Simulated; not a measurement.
# Cr2O2Br2, a composed functional: a self-consistent calculation at fixed positions

Program: an electronic-structure code (development build), plane waves with its own PAW datasets. The cell matches entry 1534386 of the Crystallography Open Database, at 0.978 times its volume per atom.

## Input

Lengths are in Å, energies in eV and positions fractional. Keys for the starting density, mixing and convergence are left out.

```yaml
crystal:
  lattice:
    - [3.834699, 0.0, 0.0]
    - [0.0, 3.208322, 0.0]
    - [0.0, 0.0, 8.298753]
  atoms:
    - { symbol: Cr, position: [0.25, 0.25, 0.102], spin: 3.0 }
    - { symbol: Cr, position: [0.75, 0.75, 0.898], spin: 3.0 }
    - { symbol: O, position: [0.25, 0.75, 0.965] }
    - { symbol: O, position: [0.75, 0.25, 0.035] }
    - { symbol: Br, position: [0.25, 0.75, 0.32] }
    - { symbol: Br, position: [0.75, 0.25, 0.68] }
kpoints:
  mp_grid: { grid: [5, 6, 2], shift: [0, 0, 0] }
magnetization:
  spin_polarized: true
scf:
  occupations: { method: fermi_dirac }
hamiltonian:
  pseudopotentials: { kind: paw }
  xc:
    exchange: pbe
    correlation: pbe
    exx: [{ coeff: 0.301, omega: 1.079 }, { coeff: 0.05 }]
basis:
  ecutwfc: 420
```

## Result

- Free energy: -13462.0602 eV per cell, -2243.6767 eV per atom (its zero depends on the PAW datasets)
- Energy extrapolated to zero smearing: -13462.0602 eV per cell
- Valence electrons: 54
- k-points at the start of the run: 24
- Spin: collinear
- Total spin moment of the cell: about 6.0 μB

Electrons near each atom are the smooth valence density's integral over a sphere (radii in Å: Cr 1.40, O 0.95, Br 1.40). The spheres may overlap, only waves up to 11 Å⁻¹ are summed, and the values aren't ionic charges. The spin moments are the program's own, from other spheres that don't overlap.

| Atom | Electrons | Spin moment, μB |
|---|---|---|
| Cr 1 | 13.92 | 2.44 |
| Cr 2 | 13.92 | 2.44 |
| O 3 | 5.82 | 0.01 |
| O 4 | 5.82 | 0.01 |
| Br 5 | 6.22 | -0.01 |
| Br 6 | 6.22 | -0.01 |

Long-wave Fourier components of the smooth valence density, as its integral over the cell times exp(-iG·r), in electrons:

| h k l | d, Å | Re | Im |
|---|---|---|---|
| 0 0 1 | 8.299 | 26.9 | 0.00 |
| 0 0 2 | 4.149 | 9.89 | 0.00 |
| 1 0 1 | 3.481 | -16.5 | 0.00 |
| 1 0 -1 | 3.481 | 16.5 | 0.00 |
| 0 1 1 | 2.993 | -7.82 | 0.00 |
| 0 1 -1 | 2.993 | 7.82 | 0.00 |
| 1 0 2 | 2.816 | -9.66 | 0.00 |
| 1 0 -2 | 2.816 | 9.66 | 0.00 |
| 0 0 3 | 2.766 | 5.36 | 0.00 |
| 0 1 2 | 2.538 | -22.2 | 0.00 |
| 0 1 -2 | 2.538 | 22.2 | 0.00 |
| 1 1 0 | 2.461 | -4.81 | 0.00 |
| 1 -1 0 | 2.461 | 4.81 | 0.00 |
| 1 1 1 | 2.359 | -6.53 | 0.00 |

This state isn't known to be the ground state.
